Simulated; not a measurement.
# Ag7Ge3Ta, r2SCAN: a self-consistent calculation at fixed positions

Program: an electronic-structure code (development build), plane waves with its own PAW datasets. The cell is a crystal's, with a point defect. It was generated, and needn't be a real material.

## Input

Lengths are in Å, energies in eV and positions fractional. Keys for the starting density, mixing and convergence are left out.

```yaml
crystal:
  lattice:
    - [7.969622, -0.052367, -0.00164]
    - [-4.030162, 6.939305, 0.021546]
    - [-0.000877, 0.012789, 4.263715]
  atoms:
    - { symbol: Ag, position: [0.18321, 0.994478, 0.99744] }
    - { symbol: Ag, position: [0.815514, 0.811972, 0.991979] }
    - { symbol: Ag, position: [0.002784, 0.19713, 0.994244] }
    - { symbol: Ag, position: [0.329903, 0.662309, 0.012582] }
    - { symbol: Ag, position: [0.658428, 0.333139, 0.012319] }
    - { symbol: Ge, position: [0.375768, 0.997708, 0.510749] }
    - { symbol: Ge, position: [0.617285, 0.615091, 0.508143] }
    - { symbol: Ge, position: [0.00178, 0.380647, 0.509754] }
    - { symbol: Ta, position: [0.716598, 0.010152, 0.498671] }
    - { symbol: Ag, position: [0.298334, 0.286913, 0.511537] }
    - { symbol: Ag, position: [0.999005, 0.712953, 0.501383] }
kpoints:
  mp_grid: { grid: [3, 3, 4], shift: [0.0, 0.5, 0.5] }
magnetization:
  spin_polarized: false
scf:
  occupations: { method: gaussian, width: 0.0303 }
  lower_state_search: "off"
hamiltonian:
  pseudopotentials: { kind: paw }
  xc: r2scan
basis:
  ecutwfc: 500
```

## Result

- Free energy: -76075.3023 eV per cell, -6915.9366 eV per atom (its zero depends on the PAW datasets)
- Energy extrapolated to zero smearing: -76075.3014 eV per cell
- Valence electrons: 188
- k-points at the start of the run: 18
- Spin: not polarised

Electrons near each atom are the smooth valence density's integral over a sphere (radii in Å: Ag 1.40, Ge 1.40, Ta 1.40). The spheres may overlap, only waves up to 11 Å⁻¹ are summed, and the values aren't ionic charges.

| Atom | Electrons |
|---|---|
| Ag 1 | 18.23 |
| Ag 2 | 18.27 |
| Ag 3 | 18.28 |
| Ag 4 | 17.81 |
| Ag 5 | 17.81 |
| Ge 6 | 12.94 |
| Ge 7 | 12.88 |
| Ge 8 | 12.94 |
| Ta 9 | 10.87 |
| Ag 10 | 18.06 |
| Ag 11 | 18.07 |

Long-wave Fourier components of the smooth valence density, as its integral over the cell times exp(-iG·r), in electrons:

| h k l | d, Å | Re | Im |
|---|---|---|---|
| 1 -1 0 | 6.944 | 18.1 | -8.21 |
| 0 1 0 | 6.913 | 8.83 | -0.80 |
| 1 0 0 | 6.865 | 17.7 | -7.03 |
| 0 0 1 | 4.264 | 2.80 | 2.40 |
| 1 -2 0 | 4.012 | -5.70 | -14.8 |
| 2 -1 0 | 3.985 | -1.06 | 12.5 |
| 1 1 0 | 3.967 | -1.70 | -11.2 |
| 1 -1 -1 | 3.639 | 6.80 | 4.37 |
| 0 1 1 | 3.639 | 14.3 | 1.86 |
| 1 -1 1 | 3.628 | 6.90 | 9.61 |
| 1 0 1 | 3.626 | 8.29 | 7.01 |
| 0 1 -1 | 3.619 | 12.8 | -0.78 |
| 1 0 -1 | 3.618 | 6.89 | 3.81 |
| 2 -2 0 | 3.472 | -15.7 | -2.11 |

This state isn't known to be the ground state.
